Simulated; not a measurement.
# N2Cl6Cs2, r2SCANh: a self-consistent calculation at fixed positions

Program: an electronic-structure code (development build), plane waves with its own PAW datasets. The cell is a known structure type with other elements put in, at an estimated volume. It was generated, and needn't be a real material.

## Input

Lengths are in Å, energies in eV and positions fractional. Keys for the starting density, mixing and convergence are left out.

```yaml
crystal:
  lattice:
    - [3.644842, 6.31305, 0.0]
    - [-3.644842, 6.31305, 0.0]
    - [0.0, 0.0, 6.238048]
  atoms:
    - { symbol: "N", position: [0.0, 0.0, 0.0] }
    - { symbol: "N", position: [0.0, 0.0, 0.5] }
    - { symbol: Cl, position: [0.153, 0.153, 0.25] }
    - { symbol: Cl, position: [0.847, 0.306, 0.75] }
    - { symbol: Cl, position: [0.694, 0.153, 0.25] }
    - { symbol: Cl, position: [0.847, 0.847, 0.75] }
    - { symbol: Cl, position: [0.153, 0.694, 0.25] }
    - { symbol: Cl, position: [0.306, 0.847, 0.75] }
    - { symbol: Cs, position: [0.3333, 0.3334, 0.75] }
    - { symbol: Cs, position: [0.6666, 0.6667, 0.25] }
kpoints:
  mp_grid: { grid: [2, 2, 2], shift: [0, 0, 0] }
magnetization:
  spin_polarized: false
scf:
  occupations: { method: cold, width: 0.0113 }
hamiltonian:
  pseudopotentials: { kind: paw }
  xc: r2scanh
basis:
  ecutwfc: 500
```

## Result

The hybrid ran on the mesh above. Its free energy and density were then corrected to a 3×3×3 mesh, by adding the change that an r2SCAN run showed between the two meshes.

- Free energy: -18638.5831 eV per cell, -1863.8583 eV per atom (its zero depends on the PAW datasets)
- Valence electrons: 70
- k-points at the start of the run: 6
- Spin: not polarised

Electrons near each atom are the smooth valence density's integral over a sphere (radii in Å: N 1.02, Cl 1.28, Cs 1.40). The spheres may overlap, only waves up to 11 Å⁻¹ are summed, and the values aren't ionic charges.

| Atom | Electrons |
|---|---|
| N 1 | 4.01 |
| N 2 | 4.01 |
| Cl 3 | 6.03 |
| Cl 4 | 6.03 |
| Cl 5 | 6.03 |
| Cl 6 | 6.03 |
| Cl 7 | 6.03 |
| Cl 8 | 6.03 |
| Cs 9 | 6.67 |
| Cs 10 | 6.67 |

Long-wave Fourier components of the smooth valence density, as its integral over the cell times exp(-iG·r), in electrons:

| h k l | d, Å | Re | Im |
|---|---|---|---|
| 0 1 0 | 6.313 | 11.8 | 0.01 |
| 1 0 0 | 6.313 | 11.8 | -0.01 |
| 1 1 0 | 6.313 | 11.8 | 0.00 |
| 0 1 1 | 4.437 | 1.84 | 0.00 |
| 0 1 -1 | 4.437 | -1.84 | 0.00 |
| 1 0 1 | 4.437 | 1.84 | 0.00 |
| 1 0 -1 | 4.437 | -1.84 | 0.00 |
| 1 1 1 | 4.437 | -1.83 | 0.00 |
| 1 1 -1 | 4.437 | 1.83 | 0.00 |
| 1 -1 0 | 3.645 | 7.05 | 0.01 |
| 1 2 0 | 3.645 | 7.03 | -0.01 |
| 2 1 0 | 3.645 | 7.03 | 0.01 |
| 0 2 0 | 3.156 | -7.66 | -0.01 |
| 2 0 0 | 3.156 | -7.66 | 0.01 |

This state isn't known to be the ground state.
